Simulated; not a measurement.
# Ag4Ta2Se8K2, PBE: a self-consistent calculation at fixed positions

Program: an electronic-structure code (development build), plane waves with its own PAW datasets. The cell matches entry 1509660 of the Crystallography Open Database, at 0.988 times its volume per atom.

## Input

Lengths are in Å, energies in eV and positions fractional. Keys for the starting density, mixing and convergence are left out.

```yaml
crystal:
  lattice:
    - [-7.7779, 0.0, 0.0]
    - [0.0, 0.0, 5.706529]
    - [0.0, 9.462582, 2.853264]
  atoms:
    - { symbol: Ag, position: [0.75, 0.80683, 0.21514] }
    - { symbol: Ag, position: [0.25, 0.02197, 0.78486] }
    - { symbol: Ta, position: [0.75, 0.29605, 0.22026] }
    - { symbol: Ta, position: [0.25, 0.51631, 0.77974] }
    - { symbol: Se, position: [0.75, 0.43802, 0.42476] }
    - { symbol: Se, position: [0.25, 0.86278, 0.57524] }
    - { symbol: K, position: [0.75, 0.83527, 0.63326] }
    - { symbol: K, position: [0.25, 0.46853, 0.36674] }
    - { symbol: Se, position: [0.75, 0.64392, 0.0073] }
    - { symbol: Se, position: [0.25, 0.65122, 0.9927] }
    - { symbol: Ag, position: [0.0, 0.3881, 0.0] }
    - { symbol: Ag, position: [0.5, 0.3881, 0.0] }
    - { symbol: Se, position: [0.00584, 0.04716, 0.21884] }
    - { symbol: Se, position: [0.99416, 0.266, 0.78116] }
    - { symbol: Se, position: [0.49416, 0.04716, 0.21884] }
    - { symbol: Se, position: [0.50584, 0.266, 0.78116] }
kpoints:
  mp_grid: { grid: [3, 4, 2], shift: [0.5, 0.5, 0.0] }
magnetization:
  spin_polarized: false
scf:
  occupations: { method: fermi_dirac }
  lower_state_search: "off"
hamiltonian:
  pseudopotentials: { kind: paw }
  xc: pbe
basis:
  ecutwfc: 420
```

## Result

- Free energy: -97063.1432 eV per cell, -6066.4465 eV per atom (its zero depends on the PAW datasets)
- Energy extrapolated to zero smearing: -97063.1432 eV per cell
- Valence electrons: 248
- k-points at the start of the run: 8
- Spin: not polarised

Electrons near each atom are the smooth valence density's integral over a sphere (radii in Å: Ag 1.40, Ta 1.40, Se 1.40, K 1.40). The spheres may overlap, only waves up to 11 Å⁻¹ are summed, and the values aren't ionic charges.

| Atom | Electrons |
|---|---|
| Ag 1 | 18.47 |
| Ag 2 | 18.47 |
| Ta 3 | 11.48 |
| Ta 4 | 11.48 |
| Se 5 | 15.17 |
| Se 6 | 15.17 |
| K 7 | 7.81 |
| K 8 | 7.81 |
| Se 9 | 15.34 |
| Se 10 | 15.34 |
| Ag 11 | 18.49 |
| Ag 12 | 18.49 |
| Se 13 | 15.25 |
| Se 14 | 15.25 |
| Se 15 | 15.25 |
| Se 16 | 15.25 |

Long-wave Fourier components of the smooth valence density, as its integral over the cell times exp(-iG·r), in electrons:

| h k l | d, Å | Re | Im |
|---|---|---|---|
| 0 0 1 | 9.463 | 52.7 | 0.00 |
| 1 0 1 | 6.009 | 55.4 | 0.00 |
| 1 0 -1 | 6.009 | -55.4 | 0.00 |
| 0 1 0 | 5.464 | -16.2 | -20.7 |
| 0 1 1 | 5.464 | -16.2 | -20.7 |
| 0 0 2 | 4.731 | -23.3 | 0.00 |
| 1 1 0 | 4.471 | 2.36 | -16.1 |
| 1 1 1 | 4.471 | -2.36 | 16.1 |
| 1 -1 0 | 4.471 | -2.36 | -16.1 |
| 1 -1 -1 | 4.471 | 2.36 | 16.1 |
| 0 1 2 | 4.232 | -39.7 | -4.19 |
| 0 1 -1 | 4.232 | -39.7 | -4.19 |
| 1 0 2 | 4.042 | 12.2 | 0.00 |
| 1 0 -2 | 4.042 | -12.2 | 0.00 |

This state isn't known to be the ground state.
